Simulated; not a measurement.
# C3SOH8, r2SCAN: a self-consistent calculation at fixed positions

Program: an electronic-structure code (development build), plane waves with its own PAW datasets. The system is an isolated atom, molecule or cluster in a periodic box.

## Input

Lengths are in Å, energies in eV and positions fractional. Keys for the starting density, mixing and convergence are left out.

```yaml
crystal:
  lattice:
    - [14.927471, 0.0, 0.0]
    - [0.0, 13.425544, 0.0]
    - [0.0, 0.0, 14.281904]
  atoms:
    - { symbol: C, position: [0.540569471, 0.535546681, 0.492861076] }
    - { symbol: S, position: [0.459124906, 0.596027153, 0.4168206] }
    - { symbol: O, position: [0.400150284, 0.487878678, 0.384537024] }
    - { symbol: C, position: [0.588820763, 0.45172597, 0.4417852] }
    - { symbol: C, position: [0.485867025, 0.49148701, 0.579371641] }
    - { symbol: H, position: [0.585198516, 0.590530402, 0.519621682] }
    - { symbol: H, position: [0.363327126, 0.474546389, 0.436000398] }
    - { symbol: H, position: [0.540373339, 0.403972847, 0.421510963] }
    - { symbol: H, position: [0.636672874, 0.425208998, 0.487182212] }
    - { symbol: H, position: [0.621644983, 0.486973037, 0.379750145] }
    - { symbol: H, position: [0.44725166, 0.432752044, 0.550233646] }
    - { symbol: H, position: [0.451281889, 0.54346969, 0.612249746] }
    - { symbol: H, position: [0.536306204, 0.45897518, 0.620249855] }
kpoints:
  mp_grid: { grid: [1, 1, 1], shift: [0.0, 0.0, 0.0] }
magnetization:
  spin_polarized: true
scf:
  occupations: { method: gaussian, width: 0.0843 }
hamiltonian:
  pseudopotentials: { kind: paw }
  xc: r2scan
total_charge: 1
basis:
  ecutwfc: 500
```

## Result

- Free energy: -2349.4864 eV per cell, -180.7297 eV per atom (its zero depends on the PAW datasets)
- Energy extrapolated to zero smearing: -2349.4864 eV per cell
- Valence electrons: 31
- k-points at the start of the run: 1
- Spin: collinear
- Total spin moment of the cell: about 1.0 μB

Electrons near each atom are the smooth valence density's integral over a sphere (radii in Å: C 1.06, S 1.32, O 0.95, H 0.66). The spheres may overlap, only waves up to 11 Å⁻¹ are summed, and the values aren't ionic charges. The spin moments are the program's own, from other spheres that don't overlap.

| Atom | Electrons | Spin moment, μB |
|---|---|---|
| C 1 | 4.50 | 0.01 |
| S 2 | 5.39 | 0.30 |
| O 3 | 5.82 | 0.02 |
| C 4 | 4.77 | 0.01 |
| C 5 | 4.74 | 0.01 |
| H 6 | 0.90 | 0.00 |
| H 7 | 1.12 | 0.01 |
| H 8 | 0.99 | 0.00 |
| H 9 | 0.95 | 0.00 |
| H 10 | 0.84 | 0.00 |
| H 11 | 0.92 | 0.00 |
| H 12 | 1.02 | 0.00 |
| H 13 | 0.92 | 0.01 |

Long-wave Fourier components of the smooth valence density, as its integral over the cell times exp(-iG·r), in electrons:

| h k l | d, Å | Re | Im |
|---|---|---|---|
| 1 0 0 | 14.928 | -27.2 | -1.14 |
| 0 0 1 | 14.282 | -26.4 | -6.24 |
| 0 1 0 | 13.425 | -28.4 | 1.01 |
| 1 0 1 | 10.319 | 21.6 | 5.07 |
| 1 0 -1 | 10.319 | 24.8 | -4.55 |
| 1 1 0 | 9.982 | 25.9 | -0.10 |
| 1 -1 0 | 9.982 | 23.9 | 2.36 |
| 0 1 1 | 9.782 | 24.7 | 4.66 |
| 0 1 -1 | 9.782 | 23.6 | -6.42 |
| 1 1 1 | 8.182 | -21.2 | -3.88 |
| 1 1 -1 | 8.182 | -23.0 | 5.44 |
| 1 -1 1 | 8.182 | -18.2 | -5.09 |
| 1 -1 -1 | 8.182 | -22.5 | 2.32 |
| 2 0 0 | 7.464 | 17.7 | 1.94 |

This state isn't known to be the ground state.
